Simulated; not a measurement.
# LiBiF6, a composed functional: a self-consistent calculation at fixed positions

Program: an electronic-structure code (development build), plane waves with its own PAW datasets. The cell is strained, with displaced atoms. It was generated, and needn't be a real material.

## Input

Lengths are in Å, energies in eV and positions fractional. Keys for the starting density, mixing and convergence are left out.

```yaml
crystal:
  lattice:
    - [5.138653, 0.041444, -0.008531]
    - [-2.533435, 4.5006, 0.00667]
    - [-0.031606, -3.011712, 4.501439]
  atoms:
    - { symbol: Li, position: [0.483195, 0.991849, 0.474521] }
    - { symbol: Bi, position: [0.972393, 0.991133, 0.002928] }
    - { symbol: F, position: [0.413827, 0.230042, 0.246782] }
    - { symbol: F, position: [0.015882, 0.407269, 0.233136] }
    - { symbol: F, position: [0.816201, 0.840524, 0.243689] }
    - { symbol: F, position: [0.606802, 0.78792, 0.761617] }
    - { symbol: F, position: [0.977109, 0.555919, 0.756297] }
    - { symbol: F, position: [0.195221, 0.160748, 0.770228] }
kpoints:
  mp_grid: { grid: [3, 3, 2], shift: [0, 0, 0] }
magnetization:
  spin_polarized: false
scf:
  occupations: { method: fermi_dirac, width: 0.0278 }
hamiltonian:
  pseudopotentials: { kind: paw }
  xc: { exchange: pbe, correlation: pbe, exx: { coeff: 0.175 } }
basis:
  ecutwfc: 420
```

## Result

The hybrid ran on the mesh above. Its free energy and density were then corrected to a 4×5×4 mesh, by adding the change that a PBE run showed between the two meshes.

- Free energy: -17448.8032 eV per cell, -2181.1004 eV per atom (its zero depends on the PAW datasets)
- Valence electrons: 60
- k-points at the start of the run: 10
- Spin: not polarised

Electrons near each atom are the smooth valence density's integral over a sphere (radii in Å: Li 1.40, Bi 1.40, F 0.96). The spheres may overlap, only waves up to 11 Å⁻¹ are summed, and the values aren't ionic charges.

| Atom | Electrons |
|---|---|
| Li 1 | 2.34 |
| Bi 2 | 14.57 |
| F 3 | 6.74 |
| F 4 | 6.88 |
| F 5 | 6.84 |
| F 6 | 6.91 |
| F 7 | 6.74 |
| F 8 | 6.77 |

Long-wave Fourier components of the smooth valence density, as the integral over the cell of the density times exp(-iG·r), in electrons:

| h k l | d, Å | Re | Im |
|---|---|---|---|
| 0 0 1 | 4.503 | 11.0 | -0.53 |
| 0 1 -1 | 4.286 | 15.4 | 0.63 |
| 1 0 0 | 4.265 | 14.8 | 2.23 |
| 1 -1 0 | 4.220 | 15.1 | 1.50 |
| 0 1 0 | 3.759 | 9.17 | -0.85 |
| 1 0 -1 | 3.748 | 9.00 | 1.22 |
| 1 -1 1 | 3.703 | 9.46 | 1.07 |
| 0 1 -2 | 2.704 | 10.6 | 0.08 |
| 1 0 1 | 2.698 | 11.6 | 1.29 |
| 1 -1 -1 | 2.692 | 10.8 | 1.73 |
| 1 1 -1 | 2.618 | -5.24 | 2.57 |
| 1 -2 1 | 2.582 | -3.87 | 2.57 |
| 2 -1 0 | 2.569 | -6.25 | 3.19 |
| 0 1 1 | 2.320 | -1.41 | -0.45 |

This state isn't known to be the ground state.
